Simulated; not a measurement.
# NaBr6YCs2, HSE06: a self-consistent calculation at fixed positions

Program: an electronic-structure code (development build), plane waves with its own PAW datasets. The cell is strained, with displaced atoms. It was generated, and needn't be a real material.

## Input

Lengths are in Å, energies in eV and positions fractional. Keys for the starting density, mixing and convergence are left out.

```yaml
crystal:
  lattice:
    - [0.128035, 5.714699, 5.71673]
    - [5.76412, -0.003541, 5.848306]
    - [5.870793, 5.952947, -0.110214]
  atoms:
    - { symbol: Na, position: [0.491188, 0.48335, 0.515734] }
    - { symbol: Br, position: [0.7607, 0.203344, 0.267492] }
    - { symbol: Br, position: [0.198, 0.815336, 0.241508] }
    - { symbol: Br, position: [0.270844, 0.737008, 0.711223] }
    - { symbol: Br, position: [0.79746, 0.24803, 0.722162] }
    - { symbol: Br, position: [0.231098, 0.26655, 0.755574] }
    - { symbol: Br, position: [0.754011, 0.752828, 0.232811] }
    - { symbol: "Y", position: [0.994201, 0.00631, 0.994091] }
    - { symbol: Cs, position: [0.225298, 0.207549, 0.278907] }
    - { symbol: Cs, position: [0.725094, 0.787711, 0.730643] }
kpoints:
  mp_grid: { grid: [2, 2, 2], shift: [0, 0, 0] }
magnetization:
  spin_polarized: false
scf:
  occupations: { method: gaussian, width: 0.0203 }
hamiltonian:
  pseudopotentials: { kind: paw }
  xc: hse06
basis:
  ecutwfc: 420
```

## Result

The hybrid ran on the mesh above. Its free energy and density were then corrected to a 3×3×3 mesh, by adding the change that a PBE run showed between the two meshes.

- Free energy: -33418.2241 eV per cell, -3341.8224 eV per atom (its zero depends on the PAW datasets)
- Valence electrons: 80
- k-points at the start of the run: 8
- Spin: not polarised

Electrons near each atom are the smooth valence density's integral over a sphere (radii in Å: Na 1.40, Br 1.40, Y 1.40, Cs 1.40). The spheres may overlap, only waves up to 11 Å⁻¹ are summed, and the values aren't ionic charges.

| Atom | Electrons |
|---|---|
| Na 1 | 8.27 |
| Br 2 | 6.15 |
| Br 3 | 6.17 |
| Br 4 | 6.12 |
| Br 5 | 6.14 |
| Br 6 | 6.12 |
| Br 7 | 6.11 |
| Y 8 | 8.69 |
| Cs 9 | 6.68 |
| Cs 10 | 6.67 |

Long-wave Fourier components of the smooth valence density, as its integral over the cell times exp(-iG·r), in electrons:

| h k l | d, Å | Re | Im |
|---|---|---|---|
| 0 0 1 | 6.880 | -3.28 | 1.03 |
| 0 1 0 | 6.713 | 7.42 | -1.35 |
| 1 1 1 | 6.712 | -1.11 | -0.45 |
| 1 0 0 | 6.515 | 4.82 | -0.05 |
| 1 1 0 | 5.834 | 14.9 | -1.79 |
| 1 0 1 | 5.828 | 15.5 | -2.15 |
| 0 1 1 | 5.750 | 14.8 | -3.87 |
| 0 1 -1 | 4.212 | 14.2 | 6.14 |
| 1 1 2 | 4.179 | 15.1 | -0.65 |
| 1 2 1 | 4.105 | 14.1 | -2.47 |
| 1 0 -1 | 4.085 | 14.1 | 3.47 |
| 2 1 1 | 4.040 | 14.7 | 4.44 |
| 1 -1 0 | 4.013 | 15.9 | 3.26 |
| 1 0 2 | 3.591 | -1.84 | 1.51 |

This state isn't known to be the ground state.
